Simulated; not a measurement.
# Ga3Nb, HSE06: a self-consistent calculation at fixed positions

Program: an electronic-structure code (development build), plane waves with its own PAW datasets. The cell is strained, with displaced atoms. It was generated, and needn't be a real material.

## Input

Lengths are in Å, energies in eV and positions fractional. Keys for the starting density, mixing and convergence are left out.

```yaml
crystal:
  lattice:
    - [0.021833, 3.830857, -0.04888]
    - [3.897335, 0.021833, -0.022477]
    - [1.985377, 1.982435, -4.543001]
  atoms:
    - { symbol: Ga, position: [0.509286, 0.503255, 0.019491] }
    - { symbol: Ga, position: [0.754635, 0.25375, 0.487072] }
    - { symbol: Ga, position: [0.226034, 0.745855, 0.505681] }
    - { symbol: Nb, position: [0.020895, 0.994736, 0.000165], spin: 1.0 }
kpoints:
  mp_grid: { grid: [3, 3, 2], shift: [0, 0, 0] }
magnetization:
  spin_polarized: true
scf:
  occupations: { method: fermi_dirac }
hamiltonian:
  pseudopotentials: { kind: paw }
  xc: hse06
basis:
  ecutwfc: 420
```

## Result

The hybrid ran on the mesh above. Its free energy and density were then corrected to a 5×5×4 mesh, by adding the change that a PBE run showed between the two meshes.

- Free energy: -15905.9566 eV per cell, -3976.4891 eV per atom (its zero depends on the PAW datasets)
- Valence electrons: 52
- k-points at the start of the run: 10
- Spin: collinear, with every site's spin moment under 0.01 μB

Electrons near each atom are the smooth valence density's integral over a sphere (radii in Å: Ga 1.40, Nb 1.40). The spheres may overlap, only waves up to 11 Å⁻¹ are summed, and the values aren't ionic charges.

| Atom | Electrons |
|---|---|
| Ga 1 | 12.16 |
| Ga 2 | 12.10 |
| Ga 3 | 12.07 |
| Nb 4 | 11.27 |

Long-wave Fourier components of the smooth valence density, as its integral over the cell times exp(-iG·r), in electrons:

| h k l | d, Å | Re | Im |
|---|---|---|---|
| 0 0 1 | 4.506 | -1.38 | -1.82 |
| 0 1 1 | 3.592 | -2.38 | 1.66 |
| 0 1 0 | 3.562 | -2.33 | 0.49 |
| 1 0 1 | 3.557 | -2.37 | 0.64 |
| 1 0 0 | 3.493 | -0.19 | -0.36 |
| 1 1 1 | 2.747 | -2.69 | -3.80 |
| 1 -1 0 | 2.716 | -2.64 | -2.34 |
| 1 0 2 | 2.393 | -3.13 | 1.67 |
| 0 1 2 | 2.392 | -1.30 | 2.30 |
| 1 1 2 | 2.373 | 27.9 | -1.30 |
| 0 1 -1 | 2.366 | -1.71 | -0.65 |
| 1 -1 1 | 2.337 | 27.9 | -0.74 |
| 1 0 -1 | 2.335 | -5.43 | -1.18 |
| 1 1 0 | 2.319 | 27.7 | -0.11 |

This state isn't known to be the ground state.
